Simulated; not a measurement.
# PBrBi2O4, PBE with spin-orbit coupling: a self-consistent calculation at fixed positions

Program: an electronic-structure code (development build), plane waves with its own PAW datasets. The cell is a known structure type with other elements put in, at an estimated volume. It was generated, and needn't be a real material.

## Input

Lengths are in Å, energies in eV and positions fractional. Keys for the starting density, mixing and convergence are left out.

```yaml
crystal:
  lattice:
    - [3.794346, 0.0, 0.0]
    - [0.0, 3.794346, 0.0]
    - [0.0, 0.0, 8.959783]
  atoms:
    - { symbol: P, position: [0.0, 0.0, 0.0] }
    - { symbol: Br, position: [0.0, 0.0, 0.5] }
    - { symbol: Bi, position: [0.5, 0.5, 0.7277] }
    - { symbol: Bi, position: [0.5, 0.5, 0.2723] }
    - { symbol: O, position: [0.5, 0.0, 0.85] }
    - { symbol: O, position: [0.0, 0.5, 0.85] }
    - { symbol: O, position: [0.5, 0.0, 0.15] }
    - { symbol: O, position: [0.0, 0.5, 0.15] }
kpoints:
  mp_grid: { grid: [5, 5, 2], shift: [0.0, 0.0, 0.0] }
magnetization:
  noncollinear: true
  spin_orbit: true
scf:
  occupations: { method: fermi_dirac }
hamiltonian:
  pseudopotentials: { kind: paw_fr }
  xc: pbe
basis:
  ecutwfc: 420
```

## Result

- Free energy: -30681.3161 eV per cell, -3835.1645 eV per atom (its zero depends on the PAW datasets)
- Energy extrapolated to zero smearing: -30681.3160 eV per cell
- Valence electrons: 66
- k-points at the start of the run: 12
- Spin: spinor wavefunctions, with every site's spin moment under 0.01 μB

Electrons near each atom are the smooth valence density's integral over a sphere (radii in Å: P 1.39, Br 1.40, Bi 1.40, O 0.95). The spheres may overlap, only waves up to 11 Å⁻¹ are summed, and the values aren't ionic charges.

| Atom | Electrons |
|---|---|
| P 1 | 3.81 |
| Br 2 | 6.10 |
| Bi 3 | 12.86 |
| Bi 4 | 12.86 |
| O 5 | 5.63 |
| O 6 | 5.63 |
| O 7 | 5.63 |
| O 8 | 5.63 |

Long-wave Fourier components of the smooth valence density, as its integral over the cell times exp(-iG·r), in electrons:

| h k l | d, Å | Re | Im |
|---|---|---|---|
| 0 0 1 | 8.960 | 7.85 | 0.00 |
| 0 0 2 | 4.480 | -19.5 | 0.00 |
| 0 1 0 | 3.794 | -12.8 | 0.00 |
| 1 0 0 | 3.794 | -12.8 | 0.00 |
| 0 1 1 | 3.494 | 1.06 | 0.00 |
| 0 1 -1 | 3.494 | 1.06 | 0.00 |
| 1 0 1 | 3.494 | 1.06 | 0.00 |
| 1 0 -1 | 3.494 | 1.06 | 0.00 |
| 0 0 3 | 2.987 | -11.8 | 0.00 |
| 0 1 2 | 2.895 | 18.6 | 0.00 |
| 0 1 -2 | 2.895 | 18.6 | 0.00 |
| 1 0 2 | 2.895 | 18.6 | 0.00 |
| 1 0 -2 | 2.895 | 18.6 | 0.00 |
| 1 1 0 | 2.683 | 0.74 | 0.00 |

This state isn't known to be the ground state.
